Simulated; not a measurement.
# CdCrF6, r2SCAN with spin-orbit coupling: a self-consistent calculation at fixed positions

Program: an electronic-structure code (development build), plane waves with its own PAW datasets. The cell matches entry 1525283 of the Crystallography Open Database, at 0.984 times its volume per atom.

## Input

Lengths are in Å, energies in eV and positions fractional. Keys for the starting density, mixing and convergence are left out.

```yaml
crystal:
  lattice:
    - [2.556221, 4.427504, 0.0]
    - [-2.556221, 4.427504, 0.0]
    - [0.0, -2.951669, 4.666516]
  atoms:
    - { symbol: Cd, position: [0.5, 0.5, 0.5] }
    - { symbol: Cr, position: [0.0, 0.0, 0.0] }
    - { symbol: F, position: [0.22, 0.63, 0.775] }
    - { symbol: F, position: [0.925, 0.22, 0.775] }
    - { symbol: F, position: [0.63, 0.925, 0.775] }
    - { symbol: F, position: [0.78, 0.37, 0.225] }
    - { symbol: F, position: [0.075, 0.78, 0.225] }
    - { symbol: F, position: [0.37, 0.075, 0.225] }
kpoints:
  mp_grid: { grid: [4, 4, 4], shift: [0.0, 0.0, 0.0] }
magnetization:
  noncollinear: true
  spin_orbit: true
scf:
  occupations: { method: fermi_dirac }
hamiltonian:
  pseudopotentials: { kind: paw_fr }
  xc: r2scan
basis:
  ecutwfc: 500
```

## Result

- Free energy: -16502.4846 eV per cell, -2062.8106 eV per atom (its zero depends on the PAW datasets)
- Energy extrapolated to zero smearing: -16502.3056 eV per cell
- Valence electrons: 76
- k-points at the start of the run: 64 (the crystal's symmetry wasn't imposed)
- Spin: spinor wavefunctions, with every site's spin moment under 0.01 μB

Electrons near each atom are the smooth valence density's integral over a sphere (radii in Å: Cd 1.40, Cr 1.40, F 0.96). The spheres may overlap, only waves up to 11 Å⁻¹ are summed, and the values aren't ionic charges.

| Atom | Electrons |
|---|---|
| Cd 1 | 18.57 |
| Cr 2 | 15.02 |
| F 3 | 6.74 |
| F 4 | 6.74 |
| F 5 | 6.74 |
| F 6 | 6.74 |
| F 7 | 6.74 |
| F 8 | 6.74 |

Long-wave Fourier components of the smooth valence density, as its integral over the cell times exp(-iG·r), in electrons:

| h k l | d, Å | Re | Im |
|---|---|---|---|
| 0 0 1 | 4.667 | 0.78 | 0.00 |
| 0 1 0 | 4.221 | -0.17 | 0.00 |
| 1 0 0 | 4.221 | -0.17 | 0.00 |
| 1 1 -1 | 4.221 | -0.17 | 0.00 |
| 0 1 -1 | 3.742 | 28.4 | 0.00 |
| 1 0 -1 | 3.742 | 28.4 | 0.00 |
| 1 1 0 | 3.742 | 28.4 | 0.00 |
| 0 1 1 | 2.746 | 19.8 | 0.00 |
| 1 0 1 | 2.746 | 19.8 | 0.00 |
| 1 1 -2 | 2.746 | 19.8 | 0.00 |
| 1 -1 0 | 2.556 | 6.26 | 0.00 |
| 1 2 -1 | 2.556 | 6.26 | 0.00 |
| 2 1 -1 | 2.556 | 6.26 | 0.00 |
| 1 1 1 | 2.366 | -6.53 | 0.00 |

A later search on this cell and these settings reached a state 181 meV per atom lower, so the state above isn't the ground state.
